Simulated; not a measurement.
# OC2SiH6, a composed functional: a self-consistent calculation at fixed positions

Program: an electronic-structure code (development build), plane waves with its own PAW datasets. The system is an isolated atom, molecule or cluster in a periodic box.

## Input

Lengths are in Å, energies in eV and positions fractional. Keys for the starting density, mixing and convergence are left out.

```yaml
crystal:
  lattice:
    - [13.95928, 0.0, 0.0]
    - [0.0, 14.699479, 0.0]
    - [0.0, 0.0, 13.400054]
  atoms:
    - { symbol: O, position: [0.425551503, 0.517425709, 0.616046307] }
    - { symbol: C, position: [0.462846843, 0.534096761, 0.529489271] }
    - { symbol: C, position: [0.422990283, 0.60248965, 0.463839571] }
    - { symbol: Si, position: [0.543604463, 0.440405844, 0.48627407] }
    - { symbol: H, position: [0.402082226, 0.574646626, 0.393304201] }
    - { symbol: H, position: [0.36857204, 0.646803334, 0.50281037] }
    - { symbol: H, position: [0.485627988, 0.649987582, 0.451495607] }
    - { symbol: H, position: [0.63142796, 0.444289298, 0.536463327] }
    - { symbol: H, position: [0.560852539, 0.456747777, 0.383953693] }
    - { symbol: H, position: [0.501808614, 0.350012418, 0.499059076] }
kpoints:
  mp_grid: { grid: [1, 1, 1], shift: [0.0, 0.0, 0.0] }
magnetization:
  spin_polarized: false
scf:
  occupations: { method: gaussian, width: 0.0383 }
  lower_state_search: "off"
hamiltonian:
  pseudopotentials: { kind: paw }
  xc: { exchange: { b88: 0.44, slater: 0.56 }, correlation: vwn5 }
basis:
  ecutwfc: 420
```

## Result

- Free energy: -1785.8414 eV per cell, -178.5841 eV per atom (its zero depends on the PAW datasets)
- Energy extrapolated to zero smearing: -1785.8414 eV per cell
- Valence electrons: 24
- k-points at the start of the run: 1
- Spin: not polarised

Electrons near each atom are the smooth valence density's integral over a sphere (radii in Å: O 0.95, C 1.06, Si 1.40, H 0.66). The spheres may overlap, only waves up to 11 Å⁻¹ are summed, and the values aren't ionic charges.

| Atom | Electrons |
|---|---|
| O 1 | 5.78 |
| C 2 | 4.78 |
| C 3 | 4.69 |
| Si 4 | 4.35 |
| H 5 | 0.88 |
| H 6 | 0.82 |
| H 7 | 0.81 |
| H 8 | 0.77 |
| H 9 | 0.77 |
| H 10 | 0.73 |

Long-wave Fourier components of the smooth valence density, as its integral over the cell times exp(-iG·r), in electrons:

| h k l | d, Å | Re | Im |
|---|---|---|---|
| 0 1 0 | 14.700 | -20.9 | 3.00 |
| 1 0 0 | 13.959 | -21.1 | -4.69 |
| 0 0 1 | 13.400 | -21.0 | 2.33 |
| 1 1 0 | 10.122 | 21.5 | 1.52 |
| 1 -1 0 | 10.122 | 15.3 | 6.46 |
| 0 1 1 | 9.903 | 18.3 | -5.33 |
| 0 1 -1 | 9.903 | 17.9 | -0.04 |
| 1 0 1 | 9.667 | 19.9 | 1.83 |
| 1 0 -1 | 9.667 | 17.0 | 5.87 |
| 1 1 1 | 8.077 | -20.4 | 1.11 |
| 1 1 -1 | 8.077 | -17.1 | -3.11 |
| 1 -1 1 | 8.077 | -14.5 | -2.90 |
| 1 -1 -1 | 8.077 | -11.7 | -7.92 |
| 0 2 0 | 7.350 | 13.6 | -4.53 |

This state isn't known to be the ground state.
